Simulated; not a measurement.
# Pr2Pt4, a composed functional: a self-consistent calculation at fixed positions

Program: an electronic-structure code (development build), plane waves with its own PAW datasets. The cell is a slab in vacuum. It was generated, and needn't be a real material.

## Input

Lengths are in Å, energies in eV and positions fractional. Keys for the starting density, mixing and convergence are left out.

```yaml
crystal:
  lattice:
    - [5.340793, 0.0, 0.0]
    - [0.056038, 7.582229, 0.0]
    - [0.0, 0.0, 18.71673083]
  atoms:
    - { symbol: Pr, position: [0.377316, 0.34133, 0.53521939], spin: 2.0 }
    - { symbol: Pr, position: [0.891651, 0.623075, 0.53789125], spin: 2.0 }
    - { symbol: Pt, position: [0.639118, 0.008608, 0.54020686] }
    - { symbol: Pt, position: [0.416156, 0.728739, 0.45736516] }
    - { symbol: Pt, position: [0.900134, 0.246741, 0.45413914] }
    - { symbol: Pt, position: [0.126763, 0.01909, 0.54586086] }
kpoints:
  mp_grid: { grid: [4, 3, 1], shift: [0.0, 0.0, 0.0] }
magnetization:
  spin_polarized: true
scf:
  occupations: { method: gaussian, width: 0.0127 }
hamiltonian:
  pseudopotentials: { kind: paw }
  xc: { exchange: r2scan, correlation: pbe }
efield:
  axis: 3
  dipole_correction: true
basis:
  ecutwfc: 500
```

## Result

- Free energy: -64031.0935 eV per cell, -10671.8489 eV per atom (its zero depends on the PAW datasets)
- Energy extrapolated to zero smearing: -64031.0934 eV per cell
- Valence electrons: 98
- k-points at the start of the run: 7
- Spin: collinear
- Total spin moment of the cell: about 6.5 μB

Electrons near each atom are the smooth valence density's integral over a sphere (radii in Å: Pr 1.40, Pt 1.40). The spheres may overlap, only waves up to 11 Å⁻¹ are summed, and the values aren't ionic charges. The spin moments are the program's own, from other spheres that don't overlap.

| Atom | Electrons | Spin moment, μB |
|---|---|---|
| Pr 1 | 10.47 | 2.24 |
| Pr 2 | 10.42 | 2.50 |
| Pt 3 | 16.92 | 0.15 |
| Pt 4 | 16.76 | 0.11 |
| Pt 5 | 16.82 | 0.22 |
| Pt 6 | 16.94 | 0.13 |

Long-wave Fourier components of the smooth valence density, as its integral over the cell times exp(-iG·r), in electrons:

| h k l | d, Å | Re | Im |
|---|---|---|---|
| 0 0 1 | 18.717 | -93.0 | 5.41 |
| 0 0 2 | 9.358 | 79.2 | -9.82 |
| 0 1 0 | 7.582 | 17.5 | -4.62 |
| 0 1 1 | 7.027 | -15.9 | 10.7 |
| 0 1 -1 | 7.027 | -17.2 | -2.05 |
| 0 0 3 | 6.239 | -59.5 | 12.6 |
| 0 1 2 | 5.891 | 12.6 | -15.2 |
| 0 1 -2 | 5.891 | 15.1 | 8.25 |
| 1 0 0 | 5.341 | 0.61 | 1.33 |
| 1 0 1 | 5.136 | 0.41 | -0.49 |
| 1 0 -1 | 5.136 | -1.17 | -2.14 |
| 0 1 3 | 4.818 | -8.20 | 17.7 |
| 0 1 -3 | 4.818 | -11.7 | -13.0 |
| 0 0 4 | 4.679 | 37.6 | -13.7 |

This state isn't known to be the ground state. An open f shell has many self-consistent states, and a run often ends in a higher one.
